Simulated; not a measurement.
# Ba2CuWO6, r2SCAN: a self-consistent calculation at fixed positions

Program: an electronic-structure code (development build), plane waves with its own PAW datasets. The cell is disordered. It was generated, and needn't be a real material.

## Input

Lengths are in Å, energies in eV and positions fractional. Keys for the starting density, mixing and convergence are left out.

```yaml
crystal:
  lattice:
    - [5.69108, -0.893601, -0.099514]
    - [-0.999075, 5.03098, 1.041707]
    - [-0.448207, -0.690407, 4.882231]
  atoms:
    - { symbol: Ba, position: [0.471984, 0.069691, 0.157264] }
    - { symbol: Ba, position: [0.019041, 0.08769, 0.617909] }
    - { symbol: Cu, position: [0.409286, 0.532883, 0.376573] }
    - { symbol: W, position: [0.588646, 0.631439, 0.869701] }
    - { symbol: O, position: [0.329526, 0.83449, 0.672888] }
    - { symbol: O, position: [0.965234, 0.557279, 0.789615] }
    - { symbol: O, position: [0.727711, 0.46846, 0.530167] }
    - { symbol: O, position: [0.202055, 0.450165, 0.000769] }
    - { symbol: O, position: [0.113648, 0.690138, 0.372943] }
    - { symbol: O, position: [0.942002, 0.310635, 0.157086] }
kpoints:
  mp_grid: { grid: [4, 4, 4], shift: [0.5, 0.5, 0.0] }
magnetization:
  spin_polarized: false
scf:
  occupations: { method: gaussian, width: 0.0214 }
  lower_state_search: "off"
hamiltonian:
  pseudopotentials: { kind: paw }
  xc: r2scan
basis:
  ecutwfc: 500
```

## Result

- Free energy: -32352.4266 eV per cell, -3235.2427 eV per atom (its zero depends on the PAW datasets)
- Energy extrapolated to zero smearing: -32352.4255 eV per cell
- Valence electrons: 89
- k-points at the start of the run: 32
- Spin: not polarised

Electrons near each atom are the smooth valence density's integral over a sphere (radii in Å: Ba 1.40, Cu 1.40, W 1.40, O 0.95). The spheres may overlap, only waves up to 11 Å⁻¹ are summed, and the values aren't ionic charges.

| Atom | Electrons |
|---|---|
| Ba 1 | 7.52 |
| Ba 2 | 7.47 |
| Cu 3 | 18.81 |
| W 4 | 12.25 |
| O 5 | 5.53 |
| O 6 | 5.44 |
| O 7 | 5.50 |
| O 8 | 5.56 |
| O 9 | 5.46 |
| O 10 | 5.50 |

Long-wave Fourier components of the smooth valence density, as its integral over the cell times exp(-iG·r), in electrons:

| h k l | d, Å | Re | Im |
|---|---|---|---|
| 1 0 0 | 5.406 | -11.1 | -10.5 |
| 0 0 1 | 4.926 | -7.98 | -2.49 |
| 0 1 0 | 4.913 | -29.2 | 9.12 |
| 1 -1 0 | 4.459 | 4.02 | 11.7 |
| 1 0 -1 | 3.758 | 11.1 | -1.34 |
| 0 1 1 | 3.576 | -3.54 | 0.43 |
| 1 0 1 | 3.534 | -5.58 | 11.6 |
| 1 -1 -1 | 3.483 | -11.8 | 1.97 |
| 0 1 -1 | 3.388 | 12.3 | -10.5 |
| 1 -1 1 | 3.153 | 3.46 | 3.97 |
| 1 1 0 | 3.147 | 13.0 | -7.57 |
| 2 -1 0 | 2.799 | -5.61 | -3.70 |
| 2 0 0 | 2.703 | 11.9 | 7.67 |
| 1 1 -1 | 2.653 | -29.7 | 5.29 |

This state isn't known to be the ground state.
